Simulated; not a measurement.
# MgTb2Ga2H4, PBE: a self-consistent calculation at fixed positions

Program: an electronic-structure code (development build), plane waves with its own PAW datasets. The cell is a known structure type with other elements put in, at an estimated volume. It was generated, and needn't be a real material.

## Input

Lengths are in Å, energies in eV and positions fractional. Keys for the starting density, mixing and convergence are left out.

```yaml
crystal:
  lattice:
    - [3.96165325, 4.58412977, 0.0]
    - [3.96165325, -4.58412977, 0.0]
    - [0.6093729, 0.0, -3.86489835]
  atoms:
    - { symbol: Mg, position: [0.0, 0.0, 0.0] }
    - { symbol: Tb, position: [0.2441, 0.2441, 0.4297], spin: 4.27 }
    - { symbol: Tb, position: [0.7559, 0.7559, 0.5703], spin: -4.27 }
    - { symbol: Ga, position: [0.2363, 0.7637, 0.0] }
    - { symbol: Ga, position: [0.7637, 0.2363, 0.0] }
    - { symbol: H, position: [0.390414, 0.770499, 0.852232] }
    - { symbol: H, position: [0.229501, 0.609586, 0.147768] }
    - { symbol: H, position: [0.609586, 0.229501, 0.147768] }
    - { symbol: H, position: [0.770499, 0.390414, 0.852232] }
kpoints:
  mp_grid: { grid: [3, 3, 5], shift: [0.0, 0.0, 0.5] }
magnetization:
  spin_polarized: true
scf:
  occupations: { method: fermi_dirac }
  lower_state_search: "off"
hamiltonian:
  pseudopotentials: { kind: paw }
  xc: pbe
basis:
  ecutwfc: 420
```

## Result

- Free energy: -29417.8350 eV per cell, -3268.6483 eV per atom (its zero depends on the PAW datasets)
- Valence electrons: 78
- Spin: collinear
- Total spin moment of the cell: about 0.0 μB

Electrons near each atom are the smooth valence density's integral over a sphere (radii in Å: Mg 1.40, Tb 1.40, Ga 1.40, H 0.66). The spheres may overlap, only waves up to 11 Å⁻¹ are summed, and the values aren't ionic charges. The spin moments are the program's own, from other spheres that don't overlap.

| Atom | Electrons | Spin moment, μB |
|---|---|---|
| Mg 1 | 9.89 | 0.00 |
| Tb 2 | 16.77 | 5.58 |
| Tb 3 | 16.77 | -5.58 |
| Ga 4 | 13.48 | 0.00 |
| Ga 5 | 13.48 | 0.00 |
| H 6 | 1.25 | 0.00 |
| H 7 | 1.25 | 0.00 |
| H 8 | 1.25 | 0.00 |
| H 9 | 1.25 | 0.00 |

Long-wave Fourier components of the smooth valence density, as its integral over the cell times exp(-iG·r), in electrons:

| h k l | d, Å | Re | Im |
|---|---|---|---|
| 0 1 0 | 5.953 | 11.1 | 0.00 |
| 1 0 0 | 5.953 | 11.1 | 0.00 |
| 1 -1 0 | 4.584 | 14.0 | 0.00 |
| 1 1 0 | 3.913 | 3.16 | 0.00 |
| 0 0 1 | 3.865 | 5.98 | 0.00 |
| 0 1 1 | 3.433 | -3.58 | 0.00 |
| 1 0 1 | 3.433 | -3.58 | 0.00 |
| 0 1 -1 | 3.079 | 17.9 | 0.00 |
| 1 0 -1 | 3.079 | 17.9 | 0.00 |
| 1 1 1 | 2.993 | 47.9 | 0.00 |
| 0 2 0 | 2.976 | -34.8 | 0.00 |
| 2 0 0 | 2.976 | -34.8 | 0.00 |
| 1 -1 1 | 2.955 | -32.6 | 0.00 |
| 1 -1 -1 | 2.955 | -32.6 | 0.00 |

This state isn't known to be the ground state. An open f shell has many self-consistent states, and a run often ends in a higher one.
